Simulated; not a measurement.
# Cu, PBE: a self-consistent calculation at fixed positions

Program: an electronic-structure code (development build), plane waves with its own PAW datasets. The cell is a known structure type with other elements put in, at an estimated volume. It was generated, and needn't be a real material.

## Input

Lengths are in Å, energies in eV and positions fractional. Keys for the starting density, mixing and convergence are left out.

```yaml
crystal:
  lattice:
    - [0.0, 1.872315, 1.872315]
    - [1.872315, 0.0, 1.872315]
    - [1.872315, 1.872315, 0.0]
  atoms:
    - { symbol: Cu, position: [0.0, 0.0, 0.0] }
kpoints:
  mp_grid: { grid: [8, 8, 8], shift: [0.0, 0.0, 0.0] }
magnetization:
  spin_polarized: false
scf:
  occupations: { method: fermi_dirac }
  lower_state_search: "off"
hamiltonian:
  pseudopotentials: { kind: paw }
  xc: pbe
basis:
  ecutwfc: 420
```

## Result

- Free energy: -6625.1152 eV per cell, -6625.1152 eV per atom (its zero depends on the PAW datasets)
- Energy extrapolated to zero smearing: -6625.1062 eV per cell
- Valence electrons: 19
- k-points at the start of the run: 29
- Spin: not polarised

Electrons near each atom are the smooth valence density's integral over a sphere (radii in Å: Cu 1.40). The spheres may overlap, only waves up to 11 Å⁻¹ are summed, and the values aren't ionic charges.

| Atom | Electrons |
|---|---|
| Cu 1 | 18.48 |

Long-wave Fourier components of the smooth valence density, as its integral over the cell times exp(-iG·r), in electrons:

| h k l | d, Å | Re | Im |
|---|---|---|---|
| 0 0 1 | 2.162 | 12.0 | 0.00 |
| 0 1 0 | 2.162 | 12.0 | 0.00 |
| 1 0 0 | 2.162 | 12.0 | 0.00 |
| 1 1 1 | 2.162 | 12.0 | 0.00 |
| 0 1 1 | 1.872 | 10.8 | 0.00 |
| 1 0 1 | 1.872 | 10.8 | 0.00 |
| 1 1 0 | 1.872 | 10.8 | 0.00 |
| 0 1 -1 | 1.324 | 7.31 | 0.00 |
| 1 0 -1 | 1.324 | 7.31 | 0.00 |
| 1 1 2 | 1.324 | 7.31 | 0.00 |
| 1 2 1 | 1.324 | 7.31 | 0.00 |
| 1 -1 0 | 1.324 | 7.31 | 0.00 |
| 2 1 1 | 1.324 | 7.31 | 0.00 |
| 0 1 2 | 1.129 | 5.60 | 0.00 |

This state isn't known to be the ground state.
